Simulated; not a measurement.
# La3In, a composed functional: a self-consistent calculation at fixed positions

Program: an electronic-structure code (development build), plane waves with its own PAW datasets. The cell is strained, with displaced atoms. It was generated, and needn't be a real material.

## Input

Lengths are in Å, energies in eV and positions fractional. Keys for the starting density, mixing and convergence are left out.

```yaml
crystal:
  lattice:
    - [5.063978, -0.075007, 0.002211]
    - [-0.075007, 5.047022, 0.041249]
    - [0.002211, 0.041249, 5.215745]
  atoms:
    - { symbol: La, position: [0.91366, 0.525578, 0.477044] }
    - { symbol: La, position: [0.482241, 0.016621, 0.53048] }
    - { symbol: La, position: [0.436397, 0.47723, 0.024271] }
    - { symbol: In, position: [0.969185, 0.030975, 0.001813] }
kpoints:
  mp_grid: { grid: [4, 4, 4], shift: [0.5, 0.5, 0.5] }
magnetization:
  spin_polarized: false
scf:
  occupations: { method: cold, width: 0.01 }
  lower_state_search: "off"
hamiltonian:
  pseudopotentials: { kind: paw }
  xc:
    exchange: { pbe: { weight: 1.0, kappa: 0.545, mu: 0.2647 } }
    correlation: lyp
basis:
  ecutwfc: 420
```

## Result

- Free energy: -24453.2668 eV per cell, -6113.3167 eV per atom (its zero depends on the PAW datasets)
- Energy extrapolated to zero smearing: -24453.2667 eV per cell
- Valence electrons: 46
- k-points at the start of the run: 32
- Spin: not polarised

Electrons near each atom are the smooth valence density's integral over a sphere (radii in Å: La 1.40, In 1.40). The spheres may overlap, only waves up to 11 Å⁻¹ are summed, and the values aren't ionic charges.

| Atom | Electrons |
|---|---|
| La 1 | 8.33 |
| La 2 | 8.33 |
| La 3 | 8.31 |
| In 4 | 11.55 |

Long-wave Fourier components of the smooth valence density, as its integral over the cell times exp(-iG·r), in electrons:

| h k l | d, Å | Re | Im |
|---|---|---|---|
| 0 0 1 | 5.215 | 3.24 | -0.93 |
| 1 0 0 | 5.062 | 2.49 | 2.16 |
| 0 1 0 | 5.045 | 3.08 | -2.71 |
| 0 1 1 | 3.655 | 3.65 | -0.30 |
| 1 0 1 | 3.635 | 4.82 | -3.45 |
| 1 0 -1 | 3.630 | 4.39 | -1.45 |
| 1 -1 0 | 3.628 | 4.15 | 0.14 |
| 0 1 -1 | 3.597 | 3.50 | -5.14 |
| 1 1 0 | 3.522 | 3.27 | 0.67 |
| 1 -1 -1 | 2.993 | 17.6 | 8.19 |
| 1 -1 1 | 2.963 | 17.3 | 6.18 |
| 1 1 1 | 2.935 | 18.0 | 2.56 |
| 1 1 -1 | 2.902 | 17.5 | 4.10 |
| 0 0 2 | 2.608 | 15.2 | -1.29 |

This state isn't known to be the ground state.
